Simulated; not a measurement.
# F8V4, r2SCAN +U: a self-consistent calculation at fixed positions

Program: an electronic-structure code (development build), plane waves with its own PAW datasets. The cell matches entry 1536149 of the Crystallography Open Database, at 1.003 times its volume per atom.

## Input

Lengths are in Å, energies in eV and positions fractional. Keys for the starting density, mixing and convergence are left out.

```yaml
crystal:
  lattice:
    - [4.80749307, 0.0, 0.0]
    - [0.0, 4.80749307, 0.0]
    - [0.0, 0.0, 6.4760525]
  atoms:
    - { symbol: F, position: [0.305, 0.305, 0.0] }
    - { symbol: F, position: [0.305, 0.305, 0.5] }
    - { symbol: F, position: [0.195, 0.805, 0.25] }
    - { symbol: F, position: [0.195, 0.805, 0.75] }
    - { symbol: F, position: [0.695, 0.695, 0.0] }
    - { symbol: F, position: [0.695, 0.695, 0.5] }
    - { symbol: F, position: [0.805, 0.195, 0.25] }
    - { symbol: F, position: [0.805, 0.195, 0.75] }
    - { symbol: V, position: [0.0, 0.0, 0.0], spin: 2.0 }
    - { symbol: V, position: [0.0, 0.0, 0.5], spin: 2.0 }
    - { symbol: V, position: [0.5, 0.5, 0.25], spin: 2.0 }
    - { symbol: V, position: [0.5, 0.5, 0.75], spin: 2.0 }
kpoints:
  mp_grid: { grid: [4, 4, 3], shift: [0.5, 0.5, 0.5] }
magnetization:
  spin_polarized: true
scf:
  occupations: { method: fermi_dirac }
hamiltonian:
  pseudopotentials: { kind: paw }
  xc: r2scan
  hubbard:
    projectors: all-electron-ortho-atomic
    sites: [{ species: V, l: d, u_eff: 4.66 }]
basis:
  ecutwfc: 500
```

## Result

- Free energy: -18155.4778 eV per cell, -1512.9565 eV per atom (its zero depends on the PAW datasets)
- Energy extrapolated to zero smearing: -18155.4778 eV per cell
- Valence electrons: 108
- k-points at the start of the run: 6
- Spin: collinear
- Total spin moment of the cell: about 12.0 μB

Electrons near each atom are the smooth valence density's integral over a sphere (radii in Å: F 0.96, V 1.40). The spheres may overlap, only waves up to 11 Å⁻¹ are summed, and the values aren't ionic charges. The spin moments are the program's own, from other spheres that don't overlap.

| Atom | Electrons | Spin moment, μB |
|---|---|---|
| F 1 | 6.80 | 0.02 |
| F 2 | 6.80 | 0.02 |
| F 3 | 6.80 | 0.02 |
| F 4 | 6.80 | 0.02 |
| F 5 | 6.80 | 0.02 |
| F 6 | 6.80 | 0.02 |
| F 7 | 6.80 | 0.02 |
| F 8 | 6.80 | 0.02 |
| V 9 | 12.17 | 2.30 |
| V 10 | 12.17 | 2.30 |
| V 11 | 12.17 | 2.30 |
| V 12 | 12.17 | 2.30 |

Long-wave Fourier components of the smooth valence density, as its integral over the cell times exp(-iG·r), in electrons:

| h k l | d, Å | Re | Im |
|---|---|---|---|
| 1 1 0 | 3.399 | 41.3 | 0.00 |
| 1 -1 0 | 3.399 | 41.3 | 0.00 |
| 0 1 2 | 2.686 | 16.9 | 0.00 |
| 0 1 -2 | 2.686 | 16.9 | 0.00 |
| 1 0 2 | 2.686 | 16.9 | 0.00 |
| 1 0 -2 | 2.686 | 16.9 | 0.00 |
| 0 2 0 | 2.404 | -1.05 | 0.00 |
| 2 0 0 | 2.404 | -1.05 | 0.00 |
| 1 1 2 | 2.345 | -33.2 | 0.00 |
| 1 1 -2 | 2.345 | -33.2 | 0.00 |
| 1 -1 2 | 2.345 | 33.2 | 0.00 |
| 1 -1 -2 | 2.345 | 33.2 | 0.00 |
| 1 2 0 | 2.150 | 20.8 | 0.00 |
| 1 -2 0 | 2.150 | -20.8 | 0.00 |

This state isn't known to be the ground state.
